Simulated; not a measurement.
# Cr4, PBE with spin-orbit coupling: a self-consistent calculation at fixed positions

Program: an electronic-structure code (development build), plane waves with its own PAW datasets. The cell is strained, with displaced atoms. It was generated, and needn't be a real material.

## Input

Lengths are in Å, energies in eV and positions fractional. Keys for the starting density, mixing and convergence are left out.

```yaml
crystal:
  lattice:
    - [0.010144, 3.001055, 2.965252]
    - [4.460015, -1.495342, 1.492657]
    - [1.473304, 1.485434, -1.462461]
  atoms:
    - { symbol: Cr, position: [0.983915, 0.02689, 0.949474], spin: 3, spin_axis: [0.57717, 0.58192, -0.57292] }
    - { symbol: Cr, position: [0.984487, 0.487539, 0.499322], spin: 3, spin_axis: [0.57717, 0.58192, -0.57292] }
    - { symbol: Cr, position: [0.507628, 0.251972, 0.279661], spin: 3, spin_axis: [0.57717, 0.58192, -0.57292] }
    - { symbol: Cr, position: [0.520213, 0.760235, 0.774404], spin: 3, spin_axis: [0.57717, 0.58192, -0.57292] }
kpoints:
  mp_grid: { grid: [4, 4, 7], shift: [0.5, 0.0, 0.0] }
magnetization:
  noncollinear: true
  spin_orbit: true
scf:
  occupations: { method: fermi_dirac, width: 0.0316 }
hamiltonian:
  pseudopotentials: { kind: paw_fr }
  xc: pbe
basis:
  ecutwfc: 420
```

## Result

- Free energy: -13510.6069 eV per cell, -3377.6517 eV per atom (its zero depends on the PAW datasets)
- Energy extrapolated to zero smearing: -13510.6003 eV per cell
- Valence electrons: 56
- k-points at the start of the run: 112
- Spin: spinor wavefunctions, with every site's spin moment under 0.01 μB

Electrons near each atom are the smooth valence density's integral over a sphere (radii in Å: Cr 1.40). The spheres may overlap, only waves up to 11 Å⁻¹ are summed, and the values aren't ionic charges.

| Atom | Electrons |
|---|---|
| Cr 1 | 13.69 |
| Cr 2 | 13.66 |
| Cr 3 | 13.68 |
| Cr 4 | 13.58 |

Long-wave Fourier components of the smooth valence density, as its integral over the cell times exp(-iG·r), in electrons:

| h k l | d, Å | Re | Im |
|---|---|---|---|
| 0 1 0 | 4.862 | 0.48 | -2.96 |
| 1 0 0 | 4.218 | -0.01 | 4.23 |
| 1 -1 0 | 3.191 | -0.09 | 2.43 |
| 1 1 0 | 3.182 | -1.15 | -2.23 |
| 0 0 1 | 2.514 | -0.69 | 2.60 |
| 0 2 0 | 2.431 | -0.49 | -0.16 |
| 0 1 1 | 2.409 | 0.24 | 5.10 |
| 1 0 1 | 2.172 | -0.90 | 2.28 |
| 1 0 -1 | 2.148 | 0.67 | -2.13 |
| 2 0 0 | 2.109 | 27.1 | 0.33 |
| 1 -2 0 | 2.109 | 26.9 | 2.38 |
| 1 2 0 | 2.103 | 26.9 | -2.12 |
| 1 1 1 | 2.102 | 26.6 | -1.07 |
| 0 1 -1 | 2.091 | 26.4 | -0.90 |

This state isn't known to be the ground state.
